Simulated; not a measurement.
# Sr4Cu2O4Cl4, PBE +U: a self-consistent calculation at fixed positions

Program: an electronic-structure code (development build), plane waves with its own PAW datasets. The cell matches entry 2002194 of the Crystallography Open Database, at 1.002 times its volume per atom.

## Input

Lengths are in Å, energies in eV and positions fractional. Keys for the starting density, mixing and convergence are left out.

```yaml
crystal:
  lattice:
    - [-3.97774745, 3.97774745, 15.6287949]
    - [1.98887373, -1.98887373, 7.81439745]
    - [1.98887373, 1.98887373, -7.81439745]
  atoms:
    - { symbol: Sr, position: [0.1961, 0.3922, 0.0] }
    - { symbol: Sr, position: [0.6961, 0.3922, 0.0] }
    - { symbol: Sr, position: [0.3039, 0.6078, 0.0] }
    - { symbol: Sr, position: [0.8039, 0.6078, 0.0] }
    - { symbol: Cu, position: [0.0, 0.0, 0.0], spin: 1.0 }
    - { symbol: Cu, position: [0.5, 0.0, 0.0], spin: -1.0 }
    - { symbol: O, position: [0.25, 0.0, 0.5] }
    - { symbol: O, position: [0.75, 0.0, 0.5] }
    - { symbol: O, position: [0.0, 0.5, 0.5] }
    - { symbol: O, position: [0.5, 0.5, 0.5] }
    - { symbol: Cl, position: [0.0916, 0.1832, 0.0] }
    - { symbol: Cl, position: [0.5916, 0.1832, 0.0] }
    - { symbol: Cl, position: [0.4084, 0.8168, 0.0] }
    - { symbol: Cl, position: [0.9084, 0.8168, 0.0] }
kpoints:
  mp_grid: { grid: [3, 5, 6], shift: [0.0, 0.0, 0.5] }
magnetization:
  spin_polarized: true
scf:
  occupations: { method: fermi_dirac, width: 0.0231 }
hamiltonian:
  pseudopotentials: { kind: paw }
  xc: pbe
  hubbard:
    projectors: all-electron-ortho-atomic
    sites: [{ species: Cu, l: d, u_eff: 2.49 }]
basis:
  ecutwfc: 420
```

## Result

- Free energy: -34033.0504 eV per cell, -2430.9322 eV per atom (its zero depends on the PAW datasets)
- Energy extrapolated to zero smearing: -34033.0493 eV per cell
- Valence electrons: 130
- k-points at the start of the run: 45
- Spin: collinear
- Total spin moment of the cell: about 0.0 μB

Electrons near each atom are the smooth valence density's integral over a sphere (radii in Å: Sr 1.40, Cu 1.40, O 0.95, Cl 1.28). The spheres may overlap, only waves up to 11 Å⁻¹ are summed, and the values aren't ionic charges. The spin moments are the program's own, from other spheres that don't overlap.

| Atom | Electrons | Spin moment, μB |
|---|---|---|
| Sr 1 | 8.07 | 0.00 |
| Sr 2 | 8.07 | 0.00 |
| Sr 3 | 8.07 | 0.00 |
| Sr 4 | 8.07 | 0.00 |
| Cu 5 | 18.95 | 0.03 |
| Cu 6 | 18.95 | -0.03 |
| O 7 | 5.65 | 0.00 |
| O 8 | 5.65 | 0.00 |
| O 9 | 5.65 | 0.01 |
| O 10 | 5.65 | -0.01 |
| Cl 11 | 6.26 | 0.00 |
| Cl 12 | 6.26 | 0.00 |
| Cl 13 | 6.26 | 0.00 |
| Cl 14 | 6.26 | 0.00 |

Long-wave Fourier components of the smooth valence density, as its integral over the cell times exp(-iG·r), in electrons:

| h k l | d, Å | Re | Im |
|---|---|---|---|
| 2 1 -1 | 7.814 | 49.9 | 0.00 |
| 4 2 -2 | 3.907 | 28.7 | 0.00 |
| 2 0 -1 | 3.855 | 20.8 | 0.00 |
| 0 1 0 | 3.855 | 20.8 | 0.00 |
| 0 1 -1 | 3.855 | 20.8 | 0.00 |
| 2 0 0 | 3.855 | 20.8 | 0.00 |
| 4 1 -2 | 3.162 | 23.8 | 0.00 |
| 2 2 -1 | 3.162 | 23.8 | 0.00 |
| 2 2 -2 | 3.162 | 23.8 | 0.00 |
| 4 1 -1 | 3.162 | 23.8 | 0.00 |
| 0 0 1 | 2.813 | 40.9 | 0.00 |
| 2 -1 0 | 2.813 | 40.9 | 0.00 |
| 2 1 -2 | 2.647 | 6.51 | 0.00 |
| 0 2 -1 | 2.647 | 6.51 | 0.00 |

This state isn't known to be the ground state.
